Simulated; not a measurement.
# Sr3Br2O8F, a composed functional: a self-consistent calculation at fixed positions

Program: an electronic-structure code (development build), plane waves with its own PAW datasets. The cell is a crystal's, with a point defect. It was generated, and needn't be a real material.

## Input

Lengths are in Å, energies in eV and positions fractional. Keys for the starting density, mixing and convergence are left out.

```yaml
crystal:
  lattice:
    - [3.114418, 5.406647, -0.038952]
    - [-2.989728, 5.334657, -0.025785]
    - [-0.05752, -3.625728, 7.533388]
  atoms:
    - { symbol: Sr, position: [0.996941, 0.005385, 0.001004] }
    - { symbol: Sr, position: [0.198328, 0.201397, 0.611989] }
    - { symbol: Sr, position: [0.794542, 0.798309, 0.396175] }
    - { symbol: Br, position: [0.405412, 0.410369, 0.213429] }
    - { symbol: Br, position: [0.599187, 0.5933, 0.789068] }
    - { symbol: O, position: [0.318325, 0.326046, 0.969253] }
    - { symbol: O, position: [0.674706, 0.678754, 0.030866] }
    - { symbol: O, position: [0.729638, 0.226591, 0.686818] }
    - { symbol: O, position: [0.729554, 0.738466, 0.690941] }
    - { symbol: O, position: [0.221081, 0.734015, 0.690252] }
    - { symbol: O, position: [0.268278, 0.777984, 0.307888] }
    - { symbol: O, position: [0.777451, 0.268774, 0.315671] }
    - { symbol: O, position: [0.270817, 0.258523, 0.307204] }
    - { symbol: F, position: [0.467977, 0.448353, 0.499904] }
kpoints:
  mp_grid: { grid: [4, 4, 3], shift: [0.0, 0.0, 0.0] }
magnetization:
  spin_polarized: false
scf:
  occupations: { method: fermi_dirac }
  lower_state_search: "off"
hamiltonian:
  pseudopotentials: { kind: paw }
  xc:
    exchange: { pbe: { weight: 1.0, kappa: 0.973, mu: 0.276 } }
    correlation: pbesol
basis:
  ecutwfc: 420
```

## Result

- Free energy: -21802.0249 eV per cell, -1557.2875 eV per atom (its zero depends on the PAW datasets)
- Energy extrapolated to zero smearing: -21801.9132 eV per cell
- Valence electrons: 99
- k-points at the start of the run: 26
- Spin: not polarised

Electrons near each atom are the smooth valence density's integral over a sphere (radii in Å: Sr 1.40, Br 1.40, O 0.95, F 0.96). The spheres may overlap, only waves up to 11 Å⁻¹ are summed, and the values aren't ionic charges.

| Atom | Electrons |
|---|---|
| Sr 1 | 7.88 |
| Sr 2 | 7.88 |
| Sr 3 | 7.88 |
| Br 4 | 6.64 |
| Br 5 | 6.67 |
| O 6 | 5.58 |
| O 7 | 5.59 |
| O 8 | 5.55 |
| O 9 | 5.52 |
| O 10 | 5.51 |
| O 11 | 5.55 |
| O 12 | 5.53 |
| O 13 | 5.49 |
| F 14 | 6.69 |

Long-wave Fourier components of the smooth valence density, as its integral over the cell times exp(-iG·r), in electrons:

| h k l | d, Å | Re | Im |
|---|---|---|---|
| 0 0 1 | 7.511 | -10.3 | 0.26 |
| 1 1 -1 | 5.237 | -7.47 | -2.96 |
| 1 0 0 | 5.203 | -8.39 | -1.05 |
| 0 1 0 | 5.114 | -7.73 | -2.12 |
| 1 0 -1 | 4.858 | 9.04 | 0.27 |
| 1 1 0 | 4.825 | 8.20 | 2.47 |
| 0 1 -1 | 4.766 | 8.24 | 2.07 |
| 1 1 -2 | 3.910 | -1.86 | 3.41 |
| 1 0 1 | 3.865 | -1.17 | 0.95 |
| 0 1 1 | 3.838 | -1.56 | 1.83 |
| 0 0 2 | 3.756 | -4.76 | -0.17 |
| 1 0 -2 | 3.466 | 3.38 | 0.09 |
| 1 1 1 | 3.432 | 2.58 | -3.13 |
| 0 1 -2 | 3.425 | 2.38 | -1.69 |

This state isn't known to be the ground state.
